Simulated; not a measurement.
# La4Al16Co4, a composed functional: a self-consistent calculation at fixed positions

Program: an electronic-structure code (development build), plane waves with its own PAW datasets. The cell is strained, with displaced atoms. It was generated, and needn't be a real material.

## Input

Lengths are in Å, energies in eV and positions fractional. Keys for the starting density, mixing and convergence are left out.

```yaml
crystal:
  lattice:
    - [7.690466, 4.087224, -0.121335]
    - [0.20633, 7.785192, 0.044087]
    - [-0.130755, 0.037926, 6.941343]
  atoms:
    - { symbol: La, position: [0.278051, 0.400364, 0.415302] }
    - { symbol: La, position: [0.258533, 0.854769, 0.383726] }
    - { symbol: La, position: [0.739962, 0.140146, 0.563885] }
    - { symbol: La, position: [0.764294, 0.616534, 0.577914] }
    - { symbol: Al, position: [0.021398, 0.950412, 0.008094] }
    - { symbol: Al, position: [0.998197, 0.52316, 0.026438] }
    - { symbol: Al, position: [0.548636, 0.220223, 0.018821] }
    - { symbol: Al, position: [0.496451, 0.741235, 0.980246] }
    - { symbol: Al, position: [0.248763, 0.130788, 0.994698] }
    - { symbol: Al, position: [0.247673, 0.616845, 0.035423] }
    - { symbol: Al, position: [0.694138, 0.362738, 0.002875] }
    - { symbol: Al, position: [0.737534, 0.855698, 0.006166] }
    - { symbol: Co, position: [0.271379, 0.36008, 0.804325] }
    - { symbol: Co, position: [0.238641, 0.868239, 0.820242] }
    - { symbol: Co, position: [0.747057, 0.097171, 0.188033] }
    - { symbol: Co, position: [0.778685, 0.605395, 0.167004] }
    - { symbol: Al, position: [0.039284, 0.240261, 0.762487] }
    - { symbol: Al, position: [0.017701, 0.710214, 0.748279] }
    - { symbol: Al, position: [0.416364, 0.054606, 0.754153] }
    - { symbol: Al, position: [0.45028, 0.54554, 0.704425] }
    - { symbol: Al, position: [0.540828, 0.459016, 0.274836] }
    - { symbol: Al, position: [0.58622, 0.941643, 0.298279] }
    - { symbol: Al, position: [0.929778, 0.289683, 0.256344] }
    - { symbol: Al, position: [0.950071, 0.781288, 0.323301] }
kpoints:
  mp_grid: { grid: [3, 3, 3], shift: [0.5, 0.5, 0.0] }
magnetization:
  spin_polarized: false
scf:
  occupations: { method: fermi_dirac }
  lower_state_search: "off"
hamiltonian:
  pseudopotentials: { kind: paw }
  xc: { exchange: pbe, correlation: lyp }
basis:
  ecutwfc: 420
```

## Result

- Free energy: -54091.5930 eV per cell, -2253.8164 eV per atom (its zero depends on the PAW datasets)
- Energy extrapolated to zero smearing: -54091.4379 eV per cell
- Valence electrons: 160
- k-points at the start of the run: 14
- Spin: not polarised

Electrons near each atom are the smooth valence density's integral over a sphere (radii in Å: La 1.40, Al 1.40, Co 1.39). The spheres may overlap, only waves up to 11 Å⁻¹ are summed, and the values aren't ionic charges.

| Atom | Electrons |
|---|---|
| La 1 | 8.44 |
| La 2 | 8.36 |
| La 3 | 8.41 |
| La 4 | 8.40 |
| Al 5 | 2.60 |
| Al 6 | 2.97 |
| Al 7 | 3.46 |
| Al 8 | 2.56 |
| Al 9 | 2.74 |
| Al 10 | 2.59 |
| Al 11 | 2.86 |
| Al 12 | 2.93 |
| Co 13 | 17.22 |
| Co 14 | 17.25 |
| Co 15 | 17.72 |
| Co 16 | 17.52 |
| Al 17 | 2.34 |
| Al 18 | 2.37 |
| Al 19 | 2.68 |
| Al 20 | 2.34 |
| Al 21 | 2.59 |
| Al 22 | 2.43 |
| Al 23 | 2.36 |
| Al 24 | 2.41 |

Long-wave Fourier components of the smooth valence density, as the integral over the cell of the density times exp(-iG·r), in electrons:

| h k l | d, Å | Re | Im |
|---|---|---|---|
| 1 0 0 | 7.575 | -0.70 | 1.07 |
| 1 1 0 | 7.071 | 1.52 | 8.12 |
| 0 0 1 | 6.937 | 11.4 | -2.68 |
| 0 1 0 | 6.776 | -2.27 | 2.10 |
| 1 0 -1 | 5.216 | -42.5 | 1.84 |
| 1 0 1 | 5.021 | 46.5 | -2.16 |
| 1 1 -1 | 4.968 | -4.94 | -2.50 |
| 1 1 1 | 4.936 | 0.50 | -3.33 |
| 0 1 1 | 4.917 | 5.12 | 0.83 |
| 0 1 -1 | 4.781 | -0.33 | 3.35 |
| 2 1 0 | 4.341 | -2.32 | -11.3 |
| 1 -1 0 | 4.138 | -1.40 | -5.45 |
| 1 2 0 | 3.888 | 68.6 | 5.98 |
| 2 0 0 | 3.788 | -70.3 | 8.07 |

This state isn't known to be the ground state. Spin polarisation was switched off, and a magnetic state may lie much lower.
